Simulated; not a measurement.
# BaTiO3, HSE06: a self-consistent calculation at fixed positions

Program: an electronic-structure code (development build), plane waves with its own PAW datasets. The cell matches entry 9014756 of the Crystallography Open Database, at 1.037 times its volume per atom.

## Input

Lengths are in Å, energies in eV and positions fractional. Keys for the starting density, mixing and convergence are left out.

```yaml
crystal:
  lattice:
    - [4.05231293, 0.0, 0.0]
    - [0.0104645, 4.05230281, 0.0]
    - [0.0104645, 0.01044426, 4.05228257]
  atoms:
    - { symbol: Ba, position: [0.0, 0.0, 0.0] }
    - { symbol: Ti, position: [0.486, 0.486, 0.486] }
    - { symbol: O, position: [0.5084, 0.5084, 0.0185] }
    - { symbol: O, position: [0.0185, 0.5084, 0.5084] }
    - { symbol: O, position: [0.5084, 0.0185, 0.5084] }
kpoints:
  mp_grid: { grid: [2, 2, 2], shift: [0, 0, 0] }
magnetization:
  spin_polarized: false
scf:
  occupations: { method: fermi_dirac }
hamiltonian:
  pseudopotentials: { kind: paw }
  xc: hse06
basis:
  ecutwfc: 420
```

## Result

The hybrid ran on the mesh above. Its free energy and density were then corrected to a 5×5×5 mesh, by adding the change that a PBE run showed between the two meshes.

- Free energy: -10163.4814 eV per cell, -2032.6963 eV per atom (its zero depends on the PAW datasets)
- Valence electrons: 40
- k-points at the start of the run: 4
- Spin: not polarised

Electrons near each atom are the smooth valence density's integral over a sphere (radii in Å: Ba 1.40, Ti 1.40, O 0.95). The spheres may overlap, only waves up to 11 Å⁻¹ are summed, and the values aren't ionic charges.

| Atom | Electrons |
|---|---|
| Ba 1 | 7.40 |
| Ti 2 | 11.64 |
| O 3 | 5.74 |
| O 4 | 5.74 |
| O 5 | 5.74 |

Long-wave Fourier components of the smooth valence density, as its integral over the cell times exp(-iG·r), in electrons:

| h k l | d, Å | Re | Im |
|---|---|---|---|
| 0 0 1 | 4.052 | -8.49 | -0.84 |
| 1 0 0 | 4.052 | -8.49 | -0.84 |
| 0 1 0 | 4.052 | -8.49 | -0.84 |
| 1 0 1 | 2.869 | 5.55 | 2.28 |
| 0 1 1 | 2.869 | 5.55 | 2.28 |
| 1 1 0 | 2.869 | 5.55 | 2.28 |
| 1 0 -1 | 2.862 | 5.54 | 0.00 |
| 1 -1 0 | 2.862 | 5.54 | 0.00 |
| 0 1 -1 | 2.862 | 5.54 | 0.00 |
| 1 1 1 | 2.346 | 7.24 | -4.00 |
| 1 -1 1 | 2.338 | 7.25 | -1.34 |
| 1 -1 -1 | 2.338 | 7.25 | 1.34 |
| 1 1 -1 | 2.338 | 7.25 | -1.34 |
| 0 0 2 | 2.026 | 14.9 | -0.55 |

This state isn't known to be the ground state.
